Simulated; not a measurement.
# C3N3H3, r2SCAN0: a self-consistent calculation at fixed positions

Program: an electronic-structure code (development build), plane waves with its own PAW datasets. The system is an isolated atom, molecule or cluster in a periodic box.

## Input

Lengths are in Å, energies in eV and positions fractional. Keys for the starting density, mixing and convergence are left out.

```yaml
crystal:
  lattice:
    - [12.902619, 0.0, 0.0]
    - [0.0, 14.5781, 0.0]
    - [0.0, 0.0, 13.348731]
  atoms:
    - { symbol: C, position: [0.459599617, 0.587556776, 0.523136477] }
    - { symbol: C, position: [0.553803948, 0.531123264, 0.551345574] }
    - { symbol: "N", position: [0.56945689, 0.449213179, 0.500577808] }
    - { symbol: C, position: [0.511214205, 0.420149028, 0.43111465] }
    - { symbol: "N", position: [0.427996056, 0.471164737, 0.401666035] }
    - { symbol: "N", position: [0.400680105, 0.550246662, 0.450931614] }
    - { symbol: H, position: [0.434218036, 0.645370593, 0.558778728] }
    - { symbol: H, position: [0.599319895, 0.553762629, 0.612710532] }
    - { symbol: H, position: [0.525853716, 0.354629407, 0.387289468] }
kpoints:
  mp_grid: { grid: [1, 1, 1], shift: [0, 0, 0] }
magnetization:
  spin_polarized: false
scf:
  occupations: { method: fixed }
hamiltonian:
  pseudopotentials: { kind: paw }
  xc: r2scan0
basis:
  ecutwfc: 500
```

## Result

- Free energy: -1952.3673 eV per cell, -216.9297 eV per atom (its zero depends on the PAW datasets)
- Valence electrons: 30
- k-points at the start of the run: 1
- Spin: not polarised

Electrons near each atom are the smooth valence density's integral over a sphere (radii in Å: C 1.06, N 1.02, H 0.66). The spheres may overlap, only waves up to 11 Å⁻¹ are summed, and the values aren't ionic charges.

| Atom | Electrons |
|---|---|
| C 1 | 4.70 |
| C 2 | 4.51 |
| N 3 | 5.53 |
| C 4 | 5.06 |
| N 5 | 5.37 |
| N 6 | 5.38 |
| H 7 | 0.96 |
| H 8 | 0.91 |
| H 9 | 0.82 |

Long-wave Fourier components of the smooth valence density, as its integral over the cell times exp(-iG·r), in electrons:

| h k l | d, Å | Re | Im |
|---|---|---|---|
| 0 1 0 | 14.578 | -26.9 | 0.27 |
| 0 0 1 | 13.349 | -27.0 | -3.96 |
| 1 0 0 | 12.903 | -26.6 | -2.14 |
| 0 1 1 | 9.845 | 22.0 | 3.08 |
| 0 1 -1 | 9.845 | 26.3 | -4.11 |
| 1 1 0 | 9.662 | 25.5 | 1.88 |
| 1 -1 0 | 9.662 | 22.0 | 1.91 |
| 1 0 1 | 9.277 | 21.4 | 5.17 |
| 1 0 -1 | 9.277 | 26.3 | -1.73 |
| 1 1 1 | 7.827 | -18.7 | -4.51 |
| 1 1 -1 | 7.827 | -27.6 | 2.06 |
| 1 -1 1 | 7.827 | -19.2 | -4.72 |
| 1 -1 -1 | 7.827 | -20.0 | 1.19 |
| 0 2 0 | 7.289 | 19.2 | -0.33 |

This state isn't known to be the ground state.
